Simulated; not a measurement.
# Te2Rb4O6, a composed functional: a self-consistent calculation at fixed positions

Program: an electronic-structure code (development build), plane waves with its own PAW datasets. The cell is disordered. It was generated, and needn't be a real material.

## Input

Lengths are in Å, energies in eV and positions fractional. Keys for the starting density, mixing and convergence are left out.

```yaml
crystal:
  lattice:
    - [5.525299, 1.050146, 0.55684]
    - [0.220785, 7.915772, 0.321524]
    - [-0.117485, -0.037441, 6.980533]
  atoms:
    - { symbol: Te, position: [0.793043, 0.960873, 0.138181] }
    - { symbol: Te, position: [0.540565, 0.569905, 0.758384] }
    - { symbol: Rb, position: [0.997758, 0.776052, 0.621508] }
    - { symbol: Rb, position: [0.132722, 0.202207, 0.319607] }
    - { symbol: O, position: [0.470057, 0.340446, 0.537168] }
    - { symbol: O, position: [0.880619, 0.450723, 0.93494] }
    - { symbol: Rb, position: [0.606394, 0.601261, 0.278129] }
    - { symbol: Rb, position: [0.390873, 0.069868, 0.807365] }
    - { symbol: O, position: [0.21022, 0.48844, 0.059895] }
    - { symbol: O, position: [0.626155, 0.233926, 0.288662] }
    - { symbol: O, position: [0.142152, 0.732367, 0.115039] }
    - { symbol: O, position: [0.956711, 0.333334, 0.696309] }
kpoints:
  mp_grid: { grid: [3, 3, 3], shift: [0.0, 0.5, 0.5] }
magnetization:
  spin_polarized: false
scf:
  occupations: { method: fermi_dirac }
  lower_state_search: "off"
hamiltonian:
  pseudopotentials: { kind: paw }
  xc: { exchange: { b88: 0.19, rpbe: 0.81 }, correlation: lyp }
basis:
  ecutwfc: 420
```

## Result

- Free energy: -30479.8710 eV per cell, -2539.9893 eV per atom (its zero depends on the PAW datasets)
- Energy extrapolated to zero smearing: -30479.7408 eV per cell
- Valence electrons: 104
- k-points at the start of the run: 14
- Spin: not polarised

Electrons near each atom are the smooth valence density's integral over a sphere (radii in Å: Te 1.40, Rb 1.40, O 0.95). The spheres may overlap, only waves up to 11 Å⁻¹ are summed, and the values aren't ionic charges.

| Atom | Electrons |
|---|---|
| Te 1 | 14.02 |
| Te 2 | 13.85 |
| Rb 3 | 7.46 |
| Rb 4 | 7.49 |
| O 5 | 5.31 |
| O 6 | 5.27 |
| Rb 7 | 7.50 |
| Rb 8 | 7.46 |
| O 9 | 5.26 |
| O 10 | 5.36 |
| O 11 | 5.34 |
| O 12 | 5.29 |

Long-wave Fourier components of the smooth valence density, as its integral over the cell times exp(-iG·r), in electrons:

| h k l | d, Å | Re | Im |
|---|---|---|---|
| 0 1 0 | 7.736 | -12.2 | -1.08 |
| 0 0 1 | 6.958 | 8.80 | -1.39 |
| 1 0 0 | 5.502 | -3.69 | 9.70 |
| 0 1 1 | 5.219 | 0.14 | -6.71 |
| 0 1 -1 | 5.128 | 4.78 | 23.4 |
| 1 1 0 | 5.022 | 6.90 | 6.11 |
| 1 0 1 | 4.483 | 11.8 | -4.76 |
| 1 1 1 | 4.236 | 13.3 | 3.35 |
| 1 0 -1 | 4.165 | 0.79 | 9.41 |
| 1 -1 0 | 4.088 | 12.6 | 0.85 |
| 1 1 -1 | 3.925 | -21.1 | 6.29 |
| 0 2 0 | 3.868 | 6.85 | -3.46 |
| 1 -1 1 | 3.599 | 0.61 | 9.16 |
| 1 2 0 | 3.542 | -17.0 | 28.1 |

This state isn't known to be the ground state.
